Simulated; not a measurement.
# Cd4Sb3BiCa2, PBE: a self-consistent calculation at fixed positions

Program: an electronic-structure code (development build), plane waves with its own PAW datasets. The cell is a crystal's, with a point defect. It was generated, and needn't be a real material.

## Input

Lengths are in Å, energies in eV and positions fractional. Keys for the starting density, mixing and convergence are left out.

```yaml
crystal:
  lattice:
    - [7.021481, 4.117869, 0.085542]
    - [-2.280847, 4.014559, 0.031973]
    - [0.043769, 0.0856, 7.703453]
  atoms:
    - { symbol: Cd, position: [0.169514, 0.512059, 0.614785] }
    - { symbol: Cd, position: [0.665904, 0.95734, 0.655714] }
    - { symbol: Cd, position: [0.334058, 0.986034, 0.419171] }
    - { symbol: Cd, position: [0.842155, 0.480021, 0.384368] }
    - { symbol: Sb, position: [0.143725, 0.499666, 0.251354] }
    - { symbol: Sb, position: [0.683961, 0.017742, 0.2641] }
    - { symbol: Sb, position: [0.343469, 0.975867, 0.752876] }
    - { symbol: Bi, position: [0.823924, 0.488282, 0.775962] }
    - { symbol: Ca, position: [0.016124, 0.054401, 0.001567] }
    - { symbol: Ca, position: [0.499113, 0.480072, 0.997631] }
kpoints:
  mp_grid: { grid: [3, 4, 3], shift: [0.0, 0.5, 0.5] }
magnetization:
  spin_polarized: false
scf:
  occupations: { method: fermi_dirac }
  lower_state_search: "off"
hamiltonian:
  pseudopotentials: { kind: paw }
  xc: pbe
basis:
  ecutwfc: 420
```

## Result

- Free energy: -68504.5576 eV per cell, -6850.4558 eV per atom (its zero depends on the PAW datasets)
- Energy extrapolated to zero smearing: -68504.5539 eV per cell
- Valence electrons: 160
- k-points at the start of the run: 18
- Spin: not polarised

Electrons near each atom are the smooth valence density's integral over a sphere (radii in Å: Cd 1.40, Sb 1.40, Bi 1.40, Ca 1.40). The spheres may overlap, only waves up to 11 Å⁻¹ are summed, and the values aren't ionic charges.

| Atom | Electrons |
|---|---|
| Cd 1 | 18.75 |
| Cd 2 | 18.83 |
| Cd 3 | 18.77 |
| Cd 4 | 18.83 |
| Sb 5 | 13.25 |
| Sb 6 | 13.19 |
| Sb 7 | 13.33 |
| Bi 8 | 13.06 |
| Ca 9 | 8.40 |
| Ca 10 | 8.36 |

Long-wave Fourier components of the smooth valence density, as its integral over the cell times exp(-iG·r), in electrons:

| h k l | d, Å | Re | Im |
|---|---|---|---|
| 1 0 0 | 8.138 | 1.84 | 0.85 |
| 0 0 1 | 7.702 | -35.8 | 5.93 |
| 1 0 1 | 5.653 | 1.49 | -3.24 |
| 1 0 -1 | 5.536 | -1.02 | 13.4 |
| 0 1 0 | 4.617 | -0.47 | 1.22 |
| 2 0 0 | 4.069 | -37.2 | -0.63 |
| 1 1 0 | 4.039 | -37.2 | -5.55 |
| 1 -1 0 | 3.992 | -43.4 | 5.48 |
| 0 1 1 | 3.983 | -8.39 | -0.48 |
| 0 1 -1 | 3.936 | 5.63 | -11.6 |
| 0 0 2 | 3.851 | -21.9 | 4.58 |
| 2 0 1 | 3.629 | 33.4 | -7.95 |
| 1 1 1 | 3.610 | 35.3 | -2.59 |
| 2 0 -1 | 3.567 | 32.7 | 0.11 |

This state isn't known to be the ground state.
